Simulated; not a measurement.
# CaSnB2N6, LC-ωPBE: a self-consistent calculation at fixed positions

Program: an electronic-structure code (development build), plane waves with its own PAW datasets. The cell is a known structure type with other elements put in, at an estimated volume. It was generated, and needn't be a real material.

## Input

Lengths are in Å, energies in eV and positions fractional. Keys for the starting density, mixing and convergence are left out.

```yaml
crystal:
  lattice:
    - [2.414663, 4.182317, 0.0]
    - [-2.414663, 4.182317, 0.0]
    - [-2.414663, 1.394103, 5.328363]
  atoms:
    - { symbol: Ca, position: [0.0, 0.0, 0.0] }
    - { symbol: Sn, position: [0.5, 0.0, 0.5] }
    - { symbol: B, position: [0.2395, 0.521, 0.7185] }
    - { symbol: B, position: [0.7605, 0.479, 0.2815] }
    - { symbol: "N", position: [0.508, 0.219, 0.7251] }
    - { symbol: "N", position: [0.273, 0.7829, 0.7251] }
    - { symbol: "N", position: [0.9441, 0.5479, 0.7251] }
    - { symbol: "N", position: [0.492, 0.781, 0.2749] }
    - { symbol: "N", position: [0.727, 0.2171, 0.2749] }
    - { symbol: "N", position: [0.0559, 0.4521, 0.2749] }
kpoints:
  mp_grid: { grid: [3, 3, 2], shift: [0, 0, 0] }
magnetization:
  spin_polarized: false
scf:
  occupations: { method: methfessel_paxton, width: 0.234 }
hamiltonian:
  pseudopotentials: { kind: paw }
  xc: lc_wpbe
total_charge: 1
basis:
  ecutwfc: 420
```

## Result

The hybrid ran on the mesh above. Its free energy and density were then corrected to a 5×5×4 mesh, by adding the change that a PBE run showed between the two meshes.

- Free energy: -10456.3907 eV per cell, -1045.6391 eV per atom (its zero depends on the PAW datasets)
- Valence electrons: 59
- k-points at the start of the run: 10
- Spin: not polarised

Electrons near each atom are the smooth valence density's integral over a sphere (radii in Å: Ca 1.40, Sn 1.40, B 1.15, N 1.02). The spheres may overlap, only waves up to 11 Å⁻¹ are summed, and the values aren't ionic charges.

| Atom | Electrons |
|---|---|
| Ca 1 | 8.63 |
| Sn 2 | 13.04 |
| B 3 | 5.19 |
| B 4 | 5.19 |
| N 5 | 4.94 |
| N 6 | 4.93 |
| N 7 | 4.95 |
| N 8 | 4.94 |
| N 9 | 4.93 |
| N 10 | 4.95 |

Long-wave Fourier components of the smooth valence density, as its integral over the cell times exp(-iG·r), in electrons:

| h k l | d, Å | Re | Im |
|---|---|---|---|
| 0 0 1 | 5.328 | -8.30 | 0.00 |
| 0 1 1 | 4.046 | -4.28 | 0.00 |
| 1 0 0 | 4.046 | -4.30 | 0.00 |
| 1 1 0 | 4.046 | -4.36 | 0.00 |
| 0 1 0 | 3.706 | 8.43 | 0.00 |
| 1 0 -1 | 3.706 | 8.48 | 0.00 |
| 1 1 1 | 3.706 | 8.48 | 0.00 |
| 0 1 2 | 2.889 | 19.8 | 0.00 |
| 1 1 -1 | 2.889 | 19.8 | 0.00 |
| 1 0 1 | 2.889 | 19.8 | 0.00 |
| 0 0 2 | 2.664 | -6.79 | 0.00 |
| 0 1 -1 | 2.540 | 0.67 | 0.00 |
| 1 0 -2 | 2.540 | 0.64 | 0.00 |
| 1 1 2 | 2.540 | 0.71 | 0.00 |

This state isn't known to be the ground state.
